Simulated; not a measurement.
# Br4Ag2I2Pd, a composed functional: a self-consistent calculation at fixed positions

Program: an electronic-structure code (development build), plane waves with its own PAW datasets. The cell is a known structure type with other elements put in, then strained and with its atoms displaced. It was generated, and needn't be a real material.

## Input

Lengths are in Å, energies in eV and positions fractional. Keys for the starting density, mixing and convergence are left out.

```yaml
crystal:
  lattice:
    - [-3.883679, 3.950729, 4.12256]
    - [4.110356, -4.157088, 4.526176]
    - [3.773329, 4.046738, -4.314899]
  atoms:
    - { symbol: Br, position: [0.216717, 0.202584, 0.389617] }
    - { symbol: Br, position: [0.20895, 0.814612, 0.997983] }
    - { symbol: Br, position: [0.801138, 0.802149, 0.597418] }
    - { symbol: Br, position: [0.800813, 0.182587, 0.997396] }
    - { symbol: Ag, position: [0.243358, 0.753607, 0.516861] }
    - { symbol: Ag, position: [0.721124, 0.250854, 0.495028] }
    - { symbol: I, position: [0.354678, 0.340399, 0.015281] }
    - { symbol: I, position: [0.64645, 0.631225, 0.99015] }
    - { symbol: Pd, position: [0.028683, 0.004868, 0.018428] }
kpoints:
  mp_grid: { grid: [2, 2, 2], shift: [0, 0, 0] }
magnetization:
  spin_polarized: false
scf:
  occupations: { method: fermi_dirac }
hamiltonian:
  pseudopotentials: { kind: paw }
  xc:
    exchange: pbe
    correlation: pbe
    exx: { coeff: 0.473, omega: 0.334 }
basis:
  ecutwfc: 420
```

## Result

The hybrid ran on the mesh above. Its free energy and density were then corrected to a 3×3×3 mesh, by adding the change that a PBE run showed between the two meshes.

- Free energy: -48359.9614 eV per cell, -5373.3290 eV per atom (its zero depends on the PAW datasets)
- Valence electrons: 118
- k-points at the start of the run: 8
- Spin: not polarised

Electrons near each atom are the smooth valence density's integral over a sphere (radii in Å: Br 1.40, Ag 1.40, I 1.40, Pd 1.40). The spheres may overlap, only waves up to 11 Å⁻¹ are summed, and the values aren't ionic charges.

| Atom | Electrons |
|---|---|
| Br 1 | 6.60 |
| Br 2 | 6.47 |
| Br 3 | 6.21 |
| Br 4 | 6.23 |
| Ag 5 | 17.64 |
| Ag 6 | 17.64 |
| I 7 | 15.10 |
| I 8 | 15.10 |
| Pd 9 | 18.34 |

Long-wave Fourier components of the smooth valence density, as its integral over the cell times exp(-iG·r), in electrons:

| h k l | d, Å | Re | Im |
|---|---|---|---|
| 0 1 -1 | 6.005 | 10.3 | -0.57 |
| 0 1 0 | 5.974 | 6.40 | -2.09 |
| 1 0 0 | 5.731 | 1.61 | -3.21 |
| 1 -1 0 | 5.682 | 13.9 | -9.30 |
| 1 0 -1 | 5.672 | 7.31 | -1.77 |
| 0 0 1 | 5.536 | 13.2 | -1.24 |
| 1 1 -1 | 4.316 | -6.48 | -7.75 |
| 1 -1 1 | 3.994 | 53.3 | -3.48 |
| 1 -1 -1 | 3.937 | 54.0 | 3.38 |
| 0 2 -1 | 3.561 | 35.9 | -1.03 |
| 1 1 0 | 3.411 | 34.9 | -0.23 |
| 1 -2 1 | 3.403 | -7.32 | -0.65 |
| 1 1 -2 | 3.397 | 32.2 | 4.35 |
| 1 -2 0 | 3.380 | -3.23 | 1.39 |

This state isn't known to be the ground state.
